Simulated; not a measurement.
# Ba2CuWO5, a composed functional: a self-consistent calculation at fixed positions

Program: an electronic-structure code (development build), plane waves with its own PAW datasets. The cell is a crystal's, with a point defect. It was generated, and needn't be a real material.

## Input

Lengths are in Å, energies in eV and positions fractional. Keys for the starting density, mixing and convergence are left out.

```yaml
crystal:
  lattice:
    - [0.049837, 5.41588, 0.105311]
    - [5.553685, 0.049837, -0.061956]
    - [2.849843, 2.651131, -4.371581]
  atoms:
    - { symbol: Ba, position: [0.754517, 0.248694, 0.496822] }
    - { symbol: Ba, position: [0.257045, 0.760595, 0.488782] }
    - { symbol: Cu, position: [0.002841, 0.000591, 0.999278] }
    - { symbol: W, position: [0.485977, 0.499288, 0.012235] }
    - { symbol: O, position: [0.249652, 0.266335, 0.995372] }
    - { symbol: O, position: [0.272313, 0.770346, 0.002192] }
    - { symbol: O, position: [0.771451, 0.727401, 0.998379] }
    - { symbol: O, position: [0.744442, 0.246575, 0.987035] }
    - { symbol: O, position: [0.285592, 0.283298, 0.43771] }
kpoints:
  mp_grid: { grid: [4, 4, 4], shift: [0.5, 0.5, 0.5] }
magnetization:
  spin_polarized: false
scf:
  occupations: { method: cold, width: 0.2432 }
  lower_state_search: "off"
hamiltonian:
  pseudopotentials: { kind: paw }
  xc:
    exchange: { pbe: { weight: 1.0, kappa: 1.093, mu: 0.1353 } }
    correlation: pbe
basis:
  ecutwfc: 420
```

## Result

- Free energy: -31395.5568 eV per cell, -3488.3952 eV per atom (its zero depends on the PAW datasets)
- Energy extrapolated to zero smearing: -31395.5590 eV per cell
- Valence electrons: 83
- k-points at the start of the run: 32
- Spin: not polarised

Electrons near each atom are the smooth valence density's integral over a sphere (radii in Å: Ba 1.40, Cu 1.40, W 1.40, O 0.95). The spheres may overlap, only waves up to 11 Å⁻¹ are summed, and the values aren't ionic charges.

| Atom | Electrons |
|---|---|
| Ba 1 | 7.41 |
| Ba 2 | 7.40 |
| Cu 3 | 19.09 |
| W 4 | 13.40 |
| O 5 | 5.71 |
| O 6 | 5.74 |
| O 7 | 5.69 |
| O 8 | 5.68 |
| O 9 | 5.72 |

Long-wave Fourier components of the smooth valence density, as its integral over the cell times exp(-iG·r), in electrons:

| h k l | d, Å | Re | Im |
|---|---|---|---|
| 0 1 1 | 4.741 | 5.50 | 5.93 |
| 1 0 0 | 4.688 | 5.08 | -6.32 |
| 0 1 0 | 4.645 | 5.38 | -5.41 |
| 1 0 1 | 4.530 | 4.90 | 4.91 |
| 0 0 1 | 4.390 | 31.1 | -2.66 |
| 1 1 1 | 3.912 | 19.8 | -0.58 |
| 1 -1 0 | 3.840 | 19.8 | -0.34 |
| 1 -1 -1 | 2.954 | 23.7 | 1.68 |
| 1 1 0 | 2.938 | 23.6 | 1.31 |
| 1 1 2 | 2.904 | 23.1 | -2.24 |
| 1 -1 1 | 2.831 | 22.7 | -2.35 |
| 0 2 1 | 2.776 | 14.2 | -0.57 |
| 2 0 1 | 2.706 | 13.7 | 1.33 |
| 1 0 -1 | 2.617 | 10.2 | 1.94 |

This state isn't known to be the ground state.
